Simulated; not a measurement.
# O, a composed functional: a self-consistent calculation at fixed positions

Program: an electronic-structure code (development build), plane waves with its own PAW datasets. The system is an isolated atom, molecule or cluster in a periodic box.

## Input

Lengths are in Å, energies in eV and positions fractional. Keys for the starting density, mixing and convergence are left out.

```yaml
crystal:
  lattice:
    - [10.930006, 0.0, 0.0]
    - [0.0, 11.235399, 0.0]
    - [0.0, 0.0, 10.071367]
  atoms:
    - { symbol: O, position: [0.665539, 0.373181, 0.896079] }
kpoints:
  mp_grid: { grid: [1, 1, 1], shift: [0.0, 0.0, 0.0] }
magnetization:
  spin_polarized: false
scf:
  occupations: { method: cold, width: 0.0901 }
  lower_state_search: "off"
hamiltonian:
  pseudopotentials: { kind: paw }
  xc: { exchange: r2scan, correlation: pbe }
basis:
  ecutwfc: 500
```

## Result

- Free energy: -560.0813 eV per cell, -560.0813 eV per atom (its zero depends on the PAW datasets)
- Energy extrapolated to zero smearing: -560.0593 eV per cell
- Valence electrons: 6
- k-points at the start of the run: 1
- Spin: not polarised

Electrons near each atom are the smooth valence density's integral over a sphere (radii in Å: O 0.95). The spheres may overlap, only waves up to 11 Å⁻¹ are summed, and the values aren't ionic charges.

| Atom | Electrons |
|---|---|
| O 1 | 5.03 |

Long-wave Fourier components of the smooth valence density, as its integral over the cell times exp(-iG·r), in electrons:

| h k l | d, Å | Re | Im |
|---|---|---|---|
| 0 1 0 | 11.235 | -4.08 | -4.17 |
| 1 0 0 | 10.930 | -2.95 | 5.03 |
| 0 0 1 | 10.071 | 4.60 | 3.52 |
| 1 1 0 | 7.834 | 5.50 | -1.37 |
| 1 -1 0 | 7.834 | -1.49 | -5.47 |
| 0 1 1 | 7.499 | -0.68 | -5.60 |
| 0 1 -1 | 7.499 | -5.58 | -0.81 |
| 1 0 1 | 7.407 | -5.22 | 2.13 |
| 1 0 -1 | 7.407 | 0.69 | 5.59 |
| 1 1 1 | 6.184 | 5.03 | 2.18 |
| 1 1 -1 | 6.184 | 3.42 | -4.28 |
| 1 -1 1 | 6.184 | 2.07 | -5.08 |
| 1 -1 -1 | 6.184 | -4.36 | -3.33 |
| 0 2 0 | 5.618 | -0.12 | 5.38 |

This state isn't known to be the ground state.
